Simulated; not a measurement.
# Pd3Sc, r2SCAN: a self-consistent calculation at fixed positions

Program: an electronic-structure code (development build), plane waves with its own PAW datasets. The cell is disordered. It was generated, and needn't be a real material.

## Input

Lengths are in Å, energies in eV and positions fractional. Keys for the starting density, mixing and convergence are left out.

```yaml
crystal:
  lattice:
    - [3.563859, -0.244112, 0.02398]
    - [-0.175199, 4.385443, 0.434615]
    - [-0.191458, -0.412018, 4.11095]
  atoms:
    - { symbol: Pd, position: [0.773674, 0.809503, 0.636256] }
    - { symbol: Pd, position: [0.145684, 0.369123, 0.608748] }
    - { symbol: Pd, position: [0.181793, 0.703693, 0.120281] }
    - { symbol: Sc, position: [0.682862, 0.192504, 0.11419] }
kpoints:
  mp_grid: { grid: [5, 4, 4], shift: [0.0, 0.5, 0.0] }
magnetization:
  spin_polarized: false
scf:
  occupations: { method: fermi_dirac }
  lower_state_search: "off"
hamiltonian:
  pseudopotentials: { kind: paw }
  xc: r2scan
basis:
  ecutwfc: 500
```

## Result

- Free energy: -23099.8194 eV per cell, -5774.9548 eV per atom (its zero depends on the PAW datasets)
- Energy extrapolated to zero smearing: -23099.7923 eV per cell
- Valence electrons: 65
- k-points at the start of the run: 40
- Spin: not polarised

Electrons near each atom are the smooth valence density's integral over a sphere (radii in Å: Pd 1.40, Sc 1.40). The spheres may overlap, only waves up to 11 Å⁻¹ are summed, and the values aren't ionic charges.

| Atom | Electrons |
|---|---|
| Pd 1 | 17.51 |
| Pd 2 | 17.58 |
| Pd 3 | 17.57 |
| Sc 4 | 9.62 |

Long-wave Fourier components of the smooth valence density, as its integral over the cell times exp(-iG·r), in electrons:

| h k l | d, Å | Re | Im |
|---|---|---|---|
| 0 1 0 | 4.385 | -5.84 | 9.24 |
| 0 0 1 | 4.134 | -4.08 | 4.80 |
| 1 0 0 | 3.550 | 12.5 | -2.83 |
| 0 1 -1 | 3.012 | 1.56 | 4.21 |
| 0 1 1 | 3.004 | 3.61 | 2.35 |
| 1 -1 0 | 2.916 | -4.39 | 11.9 |
| 1 0 -1 | 2.738 | 1.28 | -7.36 |
| 1 0 1 | 2.651 | -10.3 | 0.27 |
| 1 1 0 | 2.625 | -7.57 | 16.8 |
| 1 -1 -1 | 2.411 | -9.32 | -27.5 |
| 1 -1 1 | 2.355 | -25.8 | 7.73 |
| 1 1 -1 | 2.243 | 16.5 | 21.0 |
| 0 2 0 | 2.193 | -17.2 | 6.52 |
| 1 1 1 | 2.191 | 20.5 | -14.1 |

This state isn't known to be the ground state.
